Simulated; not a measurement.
# KO3Sc, r2SCAN: a self-consistent calculation at fixed positions

Program: an electronic-structure code (development build), plane waves with its own PAW datasets. The cell is a known structure type with other elements put in, at an estimated volume. It was generated, and needn't be a real material.

## Input

Lengths are in Å, energies in eV and positions fractional. Keys for the starting density, mixing and convergence are left out.

```yaml
crystal:
  lattice:
    - [4.10519, 0.0, 0.0]
    - [0.0, 4.10519, 0.0]
    - [0.0, 0.0, 4.10519]
  atoms:
    - { symbol: K, position: [0.5, 0.5, 0.5] }
    - { symbol: O, position: [0.5, 0.0, 0.0] }
    - { symbol: O, position: [0.0, 0.5, 0.0] }
    - { symbol: O, position: [0.0, 0.0, 0.5] }
    - { symbol: Sc, position: [0.0, 0.0, 0.0] }
kpoints:
  mp_grid: { grid: [5, 5, 5], shift: [0.0, 0.0, 0.0] }
magnetization:
  spin_polarized: false
scf:
  occupations: { method: fermi_dirac }
  lower_state_search: "off"
hamiltonian:
  pseudopotentials: { kind: paw }
  xc: r2scan
basis:
  ecutwfc: 500
```

## Result

- Free energy: -5390.9984 eV per cell, -1078.1997 eV per atom (its zero depends on the PAW datasets)
- Energy extrapolated to zero smearing: -5390.8890 eV per cell
- Valence electrons: 38
- k-points at the start of the run: 10
- Spin: not polarised

Electrons near each atom are the smooth valence density's integral over a sphere (radii in Å: K 1.40, O 0.95, Sc 1.40). The spheres may overlap, only waves up to 11 Å⁻¹ are summed, and the values aren't ionic charges.

| Atom | Electrons |
|---|---|
| K 1 | 7.88 |
| O 2 | 5.56 |
| O 3 | 5.56 |
| O 4 | 5.56 |
| Sc 5 | 10.30 |

Long-wave Fourier components of the smooth valence density, as its integral over the cell times exp(-iG·r), in electrons:

| h k l | d, Å | Re | Im |
|---|---|---|---|
| 0 0 1 | 4.105 | 6.63 | 0.00 |
| 0 1 0 | 4.105 | 6.63 | 0.00 |
| 1 0 0 | 4.105 | 6.63 | 0.00 |
| 0 1 1 | 2.903 | 6.65 | 0.00 |
| 0 1 -1 | 2.903 | 6.65 | 0.00 |
| 1 0 1 | 2.903 | 6.65 | 0.00 |
| 1 0 -1 | 2.903 | 6.65 | 0.00 |
| 1 1 0 | 2.903 | 6.65 | 0.00 |
| 1 -1 0 | 2.903 | 6.65 | 0.00 |
| 1 1 1 | 2.370 | -9.84 | 0.00 |
| 1 1 -1 | 2.370 | -9.84 | 0.00 |
| 1 -1 1 | 2.370 | -9.84 | 0.00 |
| 1 -1 -1 | 2.370 | -9.84 | 0.00 |
| 0 0 2 | 2.053 | 16.6 | 0.00 |

This state isn't known to be the ground state.
